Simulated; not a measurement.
# ErNiSb, PBEsol: a self-consistent calculation at fixed positions

Program: an electronic-structure code (development build), plane waves with its own PAW datasets. The cell matches entry 1524278 of the Crystallography Open Database, at 0.979 times its volume per atom.

## Input

Lengths are in Å, energies in eV and positions fractional. Keys for the starting density, mixing and convergence are left out.

```yaml
crystal:
  lattice:
    - [0.0, 3.11318236, 3.11318236]
    - [3.11318236, 0.0, 3.11318236]
    - [3.11318236, 3.11318236, 0.0]
  atoms:
    - { symbol: Er, position: [0.5, 0.5, 0.5] }
    - { symbol: Ni, position: [0.25, 0.25, 0.25] }
    - { symbol: Sb, position: [0.0, 0.0, 0.0] }
kpoints:
  mp_grid: { grid: [5, 5, 5], shift: [0.0, 0.0, 0.0] }
magnetization:
  spin_polarized: true
scf:
  occupations: { method: fermi_dirac }
hamiltonian:
  pseudopotentials: { kind: paw }
  xc: pbesol
basis:
  ecutwfc: 420
```

## Result

- Free energy: -24188.9879 eV per cell, -8062.9960 eV per atom (its zero depends on the PAW datasets)
- Energy extrapolated to zero smearing: -24188.9186 eV per cell
- Valence electrons: 55
- k-points at the start of the run: 63 (the crystal's symmetry wasn't imposed)
- Spin: collinear
- Total spin moment of the cell: about 2.8 μB

Electrons near each atom are the smooth valence density's integral over a sphere (radii in Å: Er 1.40, Ni 1.38, Sb 1.40). The spheres may overlap, only waves up to 11 Å⁻¹ are summed, and the values aren't ionic charges. The spin moments are the program's own, from other spheres that don't overlap.

| Atom | Electrons | Spin moment, μB |
|---|---|---|
| Er 1 | 20.08 | 2.65 |
| Ni 2 | 17.86 | 0.09 |
| Sb 3 | 13.27 | 0.01 |

Long-wave Fourier components of the smooth valence density, as its integral over the cell times exp(-iG·r), in electrons:

| h k l | d, Å | Re | Im |
|---|---|---|---|
| 0 1 0 | 3.595 | -5.90 | -14.8 |
| 1 0 0 | 3.595 | -5.90 | -14.8 |
| 1 1 1 | 3.595 | -5.90 | 14.8 |
| 0 0 1 | 3.595 | -5.90 | -14.8 |
| 0 1 1 | 3.113 | 10.1 | 0.00 |
| 1 0 1 | 3.113 | 10.1 | 0.00 |
| 1 1 0 | 3.113 | 10.1 | 0.00 |
| 1 1 2 | 2.201 | 29.0 | 0.00 |
| 1 2 1 | 2.201 | 29.0 | 0.00 |
| 1 -1 0 | 2.201 | 29.0 | 0.00 |
| 2 1 1 | 2.201 | 29.0 | 0.00 |
| 0 1 -1 | 2.201 | 29.0 | 0.00 |
| 1 0 -1 | 2.201 | 29.0 | 0.00 |
| 1 2 0 | 1.877 | -4.05 | 9.83 |

This state isn't known to be the ground state. An open f shell has many self-consistent states, and a run often ends in a higher one.
